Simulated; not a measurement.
# GeCu2Se4ZnPbNiF6, a composed functional: a self-consistent calculation at fixed positions

Program: an electronic-structure code (development build), plane waves with its own PAW datasets. The cell is a stack of two films. It was generated, and needn't be a real material.

## Input

Lengths are in Å, energies in eV and positions fractional. Keys for the starting density, mixing and convergence are left out.

```yaml
crystal:
  lattice:
    - [5.256895, 0.075564, -0.095726]
    - [-2.544978, -5.276573, 0.008817]
    - [-0.166877, 0.065948, 9.626151]
  atoms:
    - { symbol: Ge, position: [0.574487, 0.199402, 0.410422] }
    - { symbol: Cu, position: [0.858516, 0.776021, 0.267974], spin: 1.0 }
    - { symbol: Cu, position: [0.280315, 0.599481, 0.555519], spin: 1.0 }
    - { symbol: Se, position: [0.494179, 0.519465, 0.345717] }
    - { symbol: Se, position: [0.191642, 0.877514, 0.458639] }
    - { symbol: Se, position: [0.02748, 0.731773, 0.038222] }
    - { symbol: Se, position: [0.773474, 0.10987, 0.198145] }
    - { symbol: Zn, position: [0.213191, 0.419848, 0.125769] }
    - { symbol: Pb, position: [0.626382, 0.644925, 0.911875] }
    - { symbol: Ni, position: [0.244165, 0.9614, 0.742876], spin: 2.0 }
    - { symbol: F, position: [0.988541, 0.704644, 0.826209] }
    - { symbol: F, position: [0.066726, 0.179077, 0.698213] }
    - { symbol: F, position: [0.830285, 0.112046, 0.969431] }
    - { symbol: F, position: [0.581059, 0.27539, 0.647107] }
    - { symbol: F, position: [0.43931, 0.773466, 0.76441] }
    - { symbol: F, position: [0.390928, 0.208633, 0.885112] }
kpoints:
  mp_grid: { grid: [4, 4, 2], shift: [0.0, 0.5, 0.5] }
magnetization:
  spin_polarized: true
scf:
  occupations: { method: gaussian, width: 0.0253 }
hamiltonian:
  pseudopotentials: { kind: paw }
  xc: { exchange: { rpw86: 0.26, slater: 0.74 }, correlation: lyp }
total_charge: 2
basis:
  ecutwfc: 420
```

## Result

- Free energy: -64284.4351 eV per cell, -4017.7772 eV per atom (its zero depends on the PAW datasets)
- Energy extrapolated to zero smearing: -64284.4338 eV per cell
- Valence electrons: 200
- k-points at the start of the run: 16
- Spin: collinear
- Total spin moment of the cell: about 1.6 μB

Electrons near each atom are the smooth valence density's integral over a sphere (radii in Å: Ge 1.40, Cu 1.40, Se 1.40, Zn 1.40, Pb 1.40, Ni 1.38, F 0.96). The spheres may overlap, only waves up to 11 Å⁻¹ are summed, and the values aren't ionic charges. The spin moments are the program's own, from other spheres that don't overlap.

| Atom | Electrons | Spin moment, μB |
|---|---|---|
| Ge 1 | 13.27 | 0.00 |
| Cu 2 | 19.16 | -0.01 |
| Cu 3 | 18.42 | 0.02 |
| Se 4 | 15.55 | 0.00 |
| Se 5 | 15.40 | 0.01 |
| Se 6 | 15.18 | -0.02 |
| Se 7 | 14.96 | 0.00 |
| Zn 8 | 11.17 | 0.00 |
| Pb 9 | 12.31 | 0.00 |
| Ni 10 | 18.52 | 1.18 |
| F 11 | 6.83 | 0.04 |
| F 12 | 6.55 | 0.07 |
| F 13 | 6.54 | -0.01 |
| F 14 | 6.53 | 0.05 |
| F 15 | 6.73 | 0.01 |
| F 16 | 6.62 | 0.10 |

Long-wave Fourier components of the smooth valence density, as its integral over the cell times exp(-iG·r), in electrons:

| h k l | d, Å | Re | Im |
|---|---|---|---|
| 0 0 1 | 9.621 | -6.71 | -6.93 |
| 0 1 0 | 5.239 | 5.37 | 28.7 |
| 0 0 2 | 4.810 | -11.6 | 11.2 |
| 1 0 0 | 4.700 | -1.80 | -18.0 |
| 1 -1 0 | 4.695 | 5.78 | -19.3 |
| 0 1 -1 | 4.629 | 3.52 | -9.08 |
| 0 1 1 | 4.573 | 0.85 | 13.0 |
| 1 0 -1 | 4.288 | -12.3 | 32.3 |
| 1 -1 -1 | 4.262 | 0.28 | 19.6 |
| 1 -1 1 | 4.178 | 26.2 | -8.83 |
| 1 0 1 | 4.160 | 61.4 | 16.7 |
| 0 1 -2 | 3.569 | -10.3 | 0.42 |
| 0 1 2 | 3.518 | -31.4 | 6.65 |
| 1 0 -2 | 3.428 | 15.7 | 7.35 |

This state isn't known to be the ground state.
